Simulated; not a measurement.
# As2PrW, PBEsol: a self-consistent calculation at fixed positions

Program: an electronic-structure code (development build), plane waves with its own PAW datasets. The cell is a known structure type with other elements put in, at an estimated volume. It was generated, and needn't be a real material.

## Input

Lengths are in Å, energies in eV and positions fractional. Keys for the starting density, mixing and convergence are left out.

```yaml
crystal:
  lattice:
    - [3.91485714, 0.0, 0.0]
    - [-1.95742908, 3.39036736, 0.0]
    - [-1.95742908, 1.13012212, 7.09232852]
  atoms:
    - { symbol: As, position: [0.23421, 0.76579, 0.70263] }
    - { symbol: As, position: [0.76579, 0.23421, 0.29737] }
    - { symbol: Pr, position: [0.5, 0.5, 0.5], spin: 2, spin_axis: [0.23859, 0.15281, 0.95902] }
    - { symbol: W, position: [0.0, 0.0, 0.0], spin: 1, spin_axis: [0.62028, -0.12343, -0.77461] }
kpoints:
  mp_grid: { grid: [5, 5, 3], shift: [0.0, 0.0, 0.0] }
magnetization:
  noncollinear: true
  spin_orbit: false
scf:
  occupations: { method: fermi_dirac }
hamiltonian:
  pseudopotentials: { kind: paw }
  xc: pbesol
basis:
  ecutwfc: 420
```

## Result

- Free energy: -26721.6808 eV per cell, -6680.4202 eV per atom (its zero depends on the PAW datasets)
- Energy extrapolated to zero smearing: -26721.5356 eV per cell
- Valence electrons: 57
- k-points at the start of the run: 24
- Spin: spinor wavefunctions
- Total spin moment of the cell: about (1.9, 0.1, 0.4) μB

Electrons near each atom are the smooth valence density's integral over a sphere (radii in Å: As 1.40, Pr 1.40, W 1.40). The spheres may overlap, only waves up to 11 Å⁻¹ are summed, and the values aren't ionic charges. The spin moments are the program's own, under a smooth weight round each atom that overlaps its neighbours', so an atom can show some of a neighbour's spin and they needn't add up to the total.

| Atom | Electrons | Spin moment (x, y, z), μB |
|---|---|---|
| As 1 | 14.20 | -0.01, 0.00, 0.00 |
| As 2 | 14.20 | -0.01, 0.00, 0.00 |
| Pr 3 | 10.83 | 1.54, 0.06, 0.35 |
| W 4 | 11.72 | 0.14, 0.01, 0.03 |

Long-wave Fourier components of the smooth valence density, as its integral over the cell times exp(-iG·r), in electrons:

| h k l | d, Å | Re | Im |
|---|---|---|---|
| 0 0 1 | 7.092 | -6.79 | 0.00 |
| 0 0 2 | 3.546 | -2.88 | 0.00 |
| 0 1 0 | 3.348 | 3.72 | 0.00 |
| 1 0 0 | 3.348 | 3.72 | 0.00 |
| 1 -1 -1 | 3.348 | 3.72 | 0.00 |
| 0 1 1 | 3.230 | -6.69 | 0.00 |
| 1 0 -1 | 3.230 | -6.69 | 0.00 |
| 1 -1 0 | 3.230 | -6.69 | 0.00 |
| 0 1 -1 | 2.859 | 29.9 | 0.00 |
| 1 0 1 | 2.859 | 29.9 | 0.00 |
| 1 -1 -2 | 2.859 | 29.9 | 0.00 |
| 0 1 2 | 2.652 | 10.4 | 0.00 |
| 1 0 -2 | 2.652 | 10.4 | 0.00 |
| 1 -1 1 | 2.652 | 10.4 | 0.00 |

This state isn't known to be the ground state. An open f shell has many self-consistent states, and a run often ends in a higher one.
